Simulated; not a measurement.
# HgSm, a composed functional: a self-consistent calculation at fixed positions

Program: an electronic-structure code (development build), plane waves with its own PAW datasets. The cell is a known structure type with other elements put in, at an estimated volume. It was generated, and needn't be a real material.

## Input

Lengths are in Å, energies in eV and positions fractional. Keys for the starting density, mixing and convergence are left out.

```yaml
crystal:
  lattice:
    - [3.744361, 0.0, 0.0]
    - [0.0, 3.744361, 0.0]
    - [0.0, 0.0, 3.744361]
  atoms:
    - { symbol: Hg, position: [0.0, 0.0, 0.0] }
    - { symbol: Sm, position: [0.5, 0.5, 0.5] }
kpoints:
  mp_grid: { grid: [5, 5, 5], shift: [0.0, 0.0, 0.0] }
magnetization:
  spin_polarized: false
scf:
  occupations: { method: fermi_dirac }
  lower_state_search: standard
hamiltonian:
  pseudopotentials: { kind: paw }
  xc: { exchange: r2scan, correlation: pbesol }
basis:
  ecutwfc: 500
```

## Result

- Free energy: -22107.3988 eV per cell, -11053.6994 eV per atom (its zero depends on the PAW datasets)
- Energy extrapolated to zero smearing: -22107.3350 eV per cell
- Valence electrons: 36
- k-points at the start of the run: 63 (the crystal's symmetry wasn't imposed)
- Spin: not polarised

Electrons near each atom are the smooth valence density's integral over a sphere (radii in Å: Hg 1.40, Sm 1.40). The spheres may overlap, only waves up to 11 Å⁻¹ are summed, and the values aren't ionic charges.

| Atom | Electrons |
|---|---|
| Hg 1 | 18.73 |
| Sm 2 | 13.73 |

Long-wave Fourier components of the smooth valence density, as its integral over the cell times exp(-iG·r), in electrons:

| h k l | d, Å | Re | Im |
|---|---|---|---|
| 0 0 1 | 3.744 | 4.25 | 0.00 |
| 0 1 0 | 3.744 | 4.25 | 0.00 |
| 1 0 0 | 3.744 | 4.25 | 0.00 |
| 0 1 1 | 2.648 | 18.8 | 0.00 |
| 0 1 -1 | 2.648 | 18.8 | 0.00 |
| 1 0 1 | 2.648 | 18.8 | 0.00 |
| 1 0 -1 | 2.648 | 18.8 | 0.00 |
| 1 1 0 | 2.648 | 18.8 | 0.00 |
| 1 -1 0 | 2.648 | 18.8 | 0.00 |
| 1 1 1 | 2.162 | 2.64 | 0.00 |
| 1 1 -1 | 2.162 | 2.66 | 0.00 |
| 1 -1 1 | 2.162 | 2.66 | 0.00 |
| 1 -1 -1 | 2.162 | 2.66 | 0.00 |
| 0 0 2 | 1.872 | 11.4 | 0.00 |

This state isn't known to be the ground state.
